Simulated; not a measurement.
# B2O6V2, PBE +U: a self-consistent calculation at fixed positions

Program: an electronic-structure code (development build), plane waves with its own PAW datasets. The cell is strained, with displaced atoms. It was generated, and needn't be a real material.

## Input

Lengths are in Å, energies in eV and positions fractional. Keys for the starting density, mixing and convergence are left out.

```yaml
crystal:
  lattice:
    - [2.203528, 3.985751, -0.007032]
    - [-2.36139, 4.076893, -0.014581]
    - [0.0605, -2.700573, 4.933192]
  atoms:
    - { symbol: B, position: [0.21517, 0.281146, 0.74585] }
    - { symbol: B, position: [0.729502, 0.763577, 0.238411] }
    - { symbol: O, position: [0.978521, 0.20059, 0.718903] }
    - { symbol: O, position: [0.543235, 0.94809, 0.741668] }
    - { symbol: O, position: [0.239862, 0.588912, 0.758648] }
    - { symbol: O, position: [0.041813, 0.753747, 0.242065] }
    - { symbol: O, position: [0.423023, 0.082342, 0.273027] }
    - { symbol: O, position: [0.795966, 0.427943, 0.266452] }
    - { symbol: V, position: [0.981664, 0.021018, 0.00185] }
    - { symbol: V, position: [0.536115, 0.505758, 0.518644] }
kpoints:
  mp_grid: { grid: [5, 5, 4], shift: [0.0, 0.5, 0.0] }
magnetization:
  spin_polarized: true
scf:
  occupations: { method: gaussian, width: 0.0208 }
hamiltonian:
  pseudopotentials: { kind: paw }
  xc: pbe
  hubbard:
    projectors: all-electron-ortho-atomic
    sites: [{ species: V, l: d, u_eff: 2.45 }]
basis:
  ecutwfc: 420
```

## Result

- Free energy: -9544.4759 eV per cell, -954.4476 eV per atom (its zero depends on the PAW datasets)
- Energy extrapolated to zero smearing: -9544.4759 eV per cell
- Valence electrons: 68
- k-points at the start of the run: 51
- Spin: collinear
- Total spin moment of the cell: about 4.0 μB

Electrons near each atom are the smooth valence density's integral over a sphere (radii in Å: B 1.15, O 0.95, V 1.40). The spheres may overlap, only waves up to 11 Å⁻¹ are summed, and the values aren't ionic charges. The spin moments are the program's own, from other spheres that don't overlap.

| Atom | Electrons | Spin moment, μB |
|---|---|---|
| B 1 | 5.09 | 0.01 |
| B 2 | 4.54 | 0.01 |
| O 3 | 6.05 | -0.01 |
| O 4 | 5.86 | -0.03 |
| O 5 | 5.84 | -0.01 |
| O 6 | 5.87 | -0.01 |
| O 7 | 5.86 | -0.01 |
| O 8 | 5.86 | -0.03 |
| V 9 | 12.77 | 1.48 |
| V 10 | 12.59 | 1.53 |

Long-wave Fourier components of the smooth valence density, as the integral over the cell of the density times exp(-iG·r), in electrons:

| h k l | d, Å | Re | Im |
|---|---|---|---|
| 0 0 1 | 4.926 | -1.96 | 1.06 |
| 1 1 -1 | 3.892 | 0.34 | 1.01 |
| 0 1 0 | 3.891 | 1.82 | -1.05 |
| 1 0 0 | 3.775 | 2.69 | 1.40 |
| 0 1 -1 | 3.552 | 13.6 | -0.03 |
| 1 1 0 | 3.530 | 11.8 | -2.92 |
| 1 0 -1 | 3.452 | 11.1 | 0.57 |
| 1 1 -2 | 2.730 | 20.7 | 0.90 |
| 0 1 1 | 2.719 | 17.0 | 0.79 |
| 1 0 1 | 2.684 | 20.1 | -3.18 |
| 0 0 2 | 2.463 | -10.3 | -1.98 |
| 0 1 -2 | 2.391 | -1.00 | -1.37 |
| 1 1 1 | 2.377 | 1.28 | 5.44 |
| 1 0 -2 | 2.356 | -2.10 | 4.34 |

This state isn't known to be the ground state.
